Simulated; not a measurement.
# PbRb2Cl6, PBE: a self-consistent calculation at fixed positions

Program: an electronic-structure code (development build), plane waves with its own PAW datasets. The cell is strained, with displaced atoms. It was generated, and needn't be a real material.

## Input

Lengths are in Å, energies in eV and positions fractional. Keys for the starting density, mixing and convergence are left out.

```yaml
crystal:
  lattice:
    - [0.013905, 5.04561, 5.035058]
    - [5.11825, -0.030706, 5.079669]
    - [5.100191, 5.072162, -0.012647]
  atoms:
    - { symbol: Pb, position: [0.011938, 0.003473, 0.007071] }
    - { symbol: Rb, position: [0.252308, 0.26047, 0.237038] }
    - { symbol: Rb, position: [0.743319, 0.750431, 0.753515] }
    - { symbol: Cl, position: [0.764432, 0.220909, 0.23934] }
    - { symbol: Cl, position: [0.263742, 0.752654, 0.238668] }
    - { symbol: Cl, position: [0.228122, 0.760292, 0.756685] }
    - { symbol: Cl, position: [0.76422, 0.257553, 0.740269] }
    - { symbol: Cl, position: [0.259898, 0.2229, 0.781674] }
    - { symbol: Cl, position: [0.734631, 0.771334, 0.248338] }
kpoints:
  mp_grid: { grid: [3, 3, 3], shift: [0.5, 0.5, 0.0] }
magnetization:
  spin_polarized: false
scf:
  occupations: { method: gaussian, width: 0.0386 }
  lower_state_search: "off"
hamiltonian:
  pseudopotentials: { kind: paw }
  xc: pbe
basis:
  ecutwfc: 420
```

## Result

- Free energy: -24929.1333 eV per cell, -2769.9037 eV per atom (its zero depends on the PAW datasets)
- Energy extrapolated to zero smearing: -24929.1333 eV per cell
- Valence electrons: 74
- k-points at the start of the run: 14
- Spin: not polarised

Electrons near each atom are the smooth valence density's integral over a sphere (radii in Å: Pb 1.40, Rb 1.40, Cl 1.28). The spheres may overlap, only waves up to 11 Å⁻¹ are summed, and the values aren't ionic charges.

| Atom | Electrons |
|---|---|
| Pb 1 | 12.18 |
| Rb 2 | 7.44 |
| Rb 3 | 7.44 |
| Cl 4 | 6.30 |
| Cl 5 | 6.23 |
| Cl 6 | 6.20 |
| Cl 7 | 6.19 |
| Cl 8 | 6.26 |
| Cl 9 | 6.19 |

Long-wave Fourier components of the smooth valence density, as the integral over the cell of the density times exp(-iG·r), in electrons:

| h k l | d, Å | Re | Im |
|---|---|---|---|
| 0 1 0 | 5.902 | 14.0 | -0.05 |
| 0 0 1 | 5.874 | 14.0 | -0.55 |
| 1 1 1 | 5.854 | 12.0 | -1.36 |
| 1 0 0 | 5.833 | 11.3 | -0.78 |
| 0 1 1 | 5.102 | 8.98 | -1.90 |
| 1 0 1 | 5.074 | 8.39 | -2.05 |
| 1 1 0 | 5.063 | 8.63 | -1.58 |
| 1 2 1 | 3.605 | 10.2 | -3.38 |
| 0 1 -1 | 3.604 | 10.3 | -0.13 |
| 1 -1 0 | 3.599 | 10.0 | 0.82 |
| 1 1 2 | 3.596 | 9.78 | -3.57 |
| 1 0 -1 | 3.583 | 10.0 | -2.83 |
| 2 1 1 | 3.564 | 9.74 | 0.97 |
| 0 2 1 | 3.082 | 6.65 | -1.07 |

This state isn't known to be the ground state.
